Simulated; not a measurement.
# Fe2Si4Er4, RPBE: a self-consistent calculation at fixed positions

Program: an electronic-structure code (development build), plane waves with its own PAW datasets. The cell is strained, with displaced atoms. It was generated, and needn't be a real material.

## Input

Lengths are in Å, energies in eV and positions fractional. Keys for the starting density, mixing and convergence are left out.

```yaml
crystal:
  lattice:
    - [0.087869, 4.169441, -0.006271]
    - [5.14957, -1.973792, 0.030551]
    - [-0.482349, 2.08766, -8.372326]
  atoms:
    - { symbol: Fe, position: [0.265365, 0.903626, 0.367378] }
    - { symbol: Fe, position: [0.750315, 0.09069, 0.626423] }
    - { symbol: Si, position: [0.363634, 0.276231, 0.564069] }
    - { symbol: Si, position: [0.63186, 0.722277, 0.440979] }
    - { symbol: Si, position: [0.491793, 0.868768, 0.876654] }
    - { symbol: Si, position: [0.49477, 0.128004, 0.120733] }
    - { symbol: Er, position: [0.000967, 0.666766, 0.676039] }
    - { symbol: Er, position: [0.983232, 0.327947, 0.327733] }
    - { symbol: Er, position: [0.186587, 0.262091, 0.895379] }
    - { symbol: Er, position: [0.800403, 0.733084, 0.11798] }
kpoints:
  mp_grid: { grid: [5, 4, 2], shift: [0.0, 0.5, 0.0] }
magnetization:
  spin_polarized: false
scf:
  occupations: { method: fermi_dirac }
  lower_state_search: "off"
hamiltonian:
  pseudopotentials: { kind: paw }
  xc: rpbe
basis:
  ecutwfc: 420
```

## Result

- Free energy: -59921.9699 eV per cell, -5992.1970 eV per atom (its zero depends on the PAW datasets)
- Energy extrapolated to zero smearing: -59920.8517 eV per cell
- Valence electrons: 136
- k-points at the start of the run: 20
- Spin: not polarised

Electrons near each atom are the smooth valence density's integral over a sphere (radii in Å: Fe 1.40, Si 1.40, Er 1.40). The spheres may overlap, only waves up to 11 Å⁻¹ are summed, and the values aren't ionic charges.

| Atom | Electrons |
|---|---|
| Fe 1 | 15.91 |
| Fe 2 | 15.94 |
| Si 3 | 3.65 |
| Si 4 | 3.69 |
| Si 5 | 3.56 |
| Si 6 | 3.59 |
| Er 7 | 20.14 |
| Er 8 | 20.15 |
| Er 9 | 20.11 |
| Er 10 | 20.11 |

Long-wave Fourier components of the smooth valence density, as its integral over the cell times exp(-iG·r), in electrons:

| h k l | d, Å | Re | Im |
|---|---|---|---|
| 0 0 1 | 8.366 | -9.80 | -1.37 |
| 0 1 0 | 5.178 | 4.99 | 0.11 |
| 0 1 -1 | 4.544 | -12.6 | -0.41 |
| 0 1 1 | 4.275 | -1.56 | -0.82 |
| 0 0 2 | 4.183 | -12.6 | -0.18 |
| 1 0 0 | 3.839 | 37.4 | 2.00 |
| 1 0 1 | 3.801 | -1.90 | -0.16 |
| 1 -1 1 | 3.738 | 36.1 | 0.55 |
| 1 -1 0 | 3.692 | -2.53 | 1.15 |
| 0 1 -2 | 3.368 | -28.1 | -3.85 |
| 1 0 -1 | 3.244 | -8.68 | -3.12 |
| 1 -1 2 | 3.188 | -1.24 | -0.31 |
| 1 0 2 | 3.176 | 32.0 | -1.97 |
| 0 1 2 | 3.151 | 40.6 | -3.02 |

This state isn't known to be the ground state.
